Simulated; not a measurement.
# Ta2Ge2, r2SCAN with spin-orbit coupling: a self-consistent calculation at fixed positions

Program: an electronic-structure code (development build), plane waves with its own PAW datasets. The cell is a known structure type with other elements put in, at an estimated volume. It was generated, and needn't be a real material.

## Input

Lengths are in Å, energies in eV and positions fractional. Keys for the starting density, mixing and convergence are left out.

```yaml
crystal:
  lattice:
    - [0.0, 3.375065, 0.0]
    - [3.375065, 0.0, 0.0]
    - [1.687532, 1.687532, -5.77207]
  atoms:
    - { symbol: Ta, position: [0.0, 0.0, 0.0] }
    - { symbol: Ta, position: [0.75, 0.25, 0.5] }
    - { symbol: Ge, position: [0.5, 0.5, 0.0] }
    - { symbol: Ge, position: [0.25, 0.75, 0.5] }
kpoints:
  mp_grid: { grid: [6, 6, 3], shift: [0.5, 0.5, 0.5] }
magnetization:
  noncollinear: true
  spin_orbit: true
scf:
  occupations: { method: fermi_dirac, width: 0.0693 }
hamiltonian:
  pseudopotentials: { kind: paw_fr }
  xc: r2scan
basis:
  ecutwfc: 500
```

## Result

- Free energy: -28438.7873 eV per cell, -7109.6968 eV per atom (its zero depends on the PAW datasets)
- Energy extrapolated to zero smearing: -28438.7686 eV per cell
- Valence electrons: 54
- k-points at the start of the run: 33
- Spin: spinor wavefunctions, with every site's spin moment under 0.01 μB

Electrons near each atom are the smooth valence density's integral over a sphere (radii in Å: Ta 1.40, Ge 1.40). The spheres may overlap, only waves up to 11 Å⁻¹ are summed, and the values aren't ionic charges.

| Atom | Electrons |
|---|---|
| Ta 1 | 11.58 |
| Ta 2 | 11.58 |
| Ge 3 | 13.78 |
| Ge 4 | 13.78 |

Long-wave Fourier components of the smooth valence density, as its integral over the cell times exp(-iG·r), in electrons:

| h k l | d, Å | Re | Im |
|---|---|---|---|
| 0 1 1 | 3.240 | -2.96 | -2.96 |
| 1 0 1 | 3.240 | -2.96 | 2.96 |
| 0 1 0 | 3.240 | -2.96 | 2.96 |
| 1 0 0 | 3.240 | -2.96 | -2.96 |
| 0 0 2 | 2.886 | 31.8 | 0.00 |
| 0 1 2 | 2.537 | -3.51 | 3.51 |
| 0 1 -1 | 2.537 | -3.51 | -3.51 |
| 1 0 2 | 2.537 | -3.51 | -3.51 |
| 1 0 -1 | 2.537 | -3.51 | 3.51 |
| 1 1 0 | 2.205 | 23.9 | 0.00 |
| 1 1 2 | 2.205 | 23.9 | 0.00 |
| 1 -1 1 | 2.205 | 23.9 | 0.00 |
| 1 -1 -1 | 2.205 | 23.9 | 0.00 |
| 0 1 3 | 1.906 | -3.89 | -3.89 |

This state isn't known to be the ground state.
